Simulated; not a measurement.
# EuCd, r2SCAN: a self-consistent calculation at fixed positions

Program: an electronic-structure code (development build), plane waves with its own PAW datasets. The cell is a known structure type with other elements put in, then strained and with its atoms displaced. It was generated, and needn't be a real material.

## Input

Lengths are in Å, energies in eV and positions fractional. Keys for the starting density, mixing and convergence are left out.

```yaml
crystal:
  lattice:
    - [4.065071, 0.000509, -0.001194]
    - [0.000509, 4.064762, 0.000894]
    - [-0.001194, 0.000894, 4.06534]
  atoms:
    - { symbol: Eu, position: [0.02515, 0.985727, 0.97117] }
    - { symbol: Cd, position: [0.529051, 0.530715, 0.505043] }
kpoints:
  mp_grid: { grid: [5, 5, 5], shift: [0.0, 0.0, 0.0] }
magnetization:
  spin_polarized: false
scf:
  occupations: { method: cold, width: 0.2314 }
hamiltonian:
  pseudopotentials: { kind: paw }
  xc: r2scan
basis:
  ecutwfc: 500
```

## Result

- Free energy: -17041.4115 eV per cell, -8520.7058 eV per atom (its zero depends on the PAW datasets)
- Energy extrapolated to zero smearing: -17041.3878 eV per cell
- Valence electrons: 37
- k-points at the start of the run: 63
- Spin: not polarised

Electrons near each atom are the smooth valence density's integral over a sphere (radii in Å: Eu 1.40, Cd 1.40). The spheres may overlap, only waves up to 11 Å⁻¹ are summed, and the values aren't ionic charges.

| Atom | Electrons |
|---|---|
| Eu 1 | 14.62 |
| Cd 2 | 18.71 |

Long-wave Fourier components of the smooth valence density, as its integral over the cell times exp(-iG·r), in electrons:

| h k l | d, Å | Re | Im |
|---|---|---|---|
| 0 0 1 | 4.065 | -4.19 | 2.67 |
| 1 0 0 | 4.065 | -3.88 | 1.02 |
| 0 1 0 | 4.065 | -3.75 | 4.14 |
| 1 0 -1 | 2.875 | 21.6 | -5.04 |
| 0 1 1 | 2.875 | 21.6 | -0.44 |
| 1 1 0 | 2.875 | 21.3 | -5.42 |
| 1 -1 0 | 2.874 | 22.0 | -2.13 |
| 0 1 -1 | 2.874 | 22.1 | -2.94 |
| 1 0 1 | 2.874 | 22.0 | -2.56 |
| 1 -1 -1 | 2.348 | -4.03 | -3.62 |
| 1 1 -1 | 2.347 | -2.95 | 1.82 |
| 1 1 1 | 2.347 | -2.50 | 5.19 |
| 1 -1 1 | 2.346 | -3.37 | -0.27 |
| 0 0 2 | 2.033 | 15.1 | 1.57 |

This state isn't known to be the ground state.
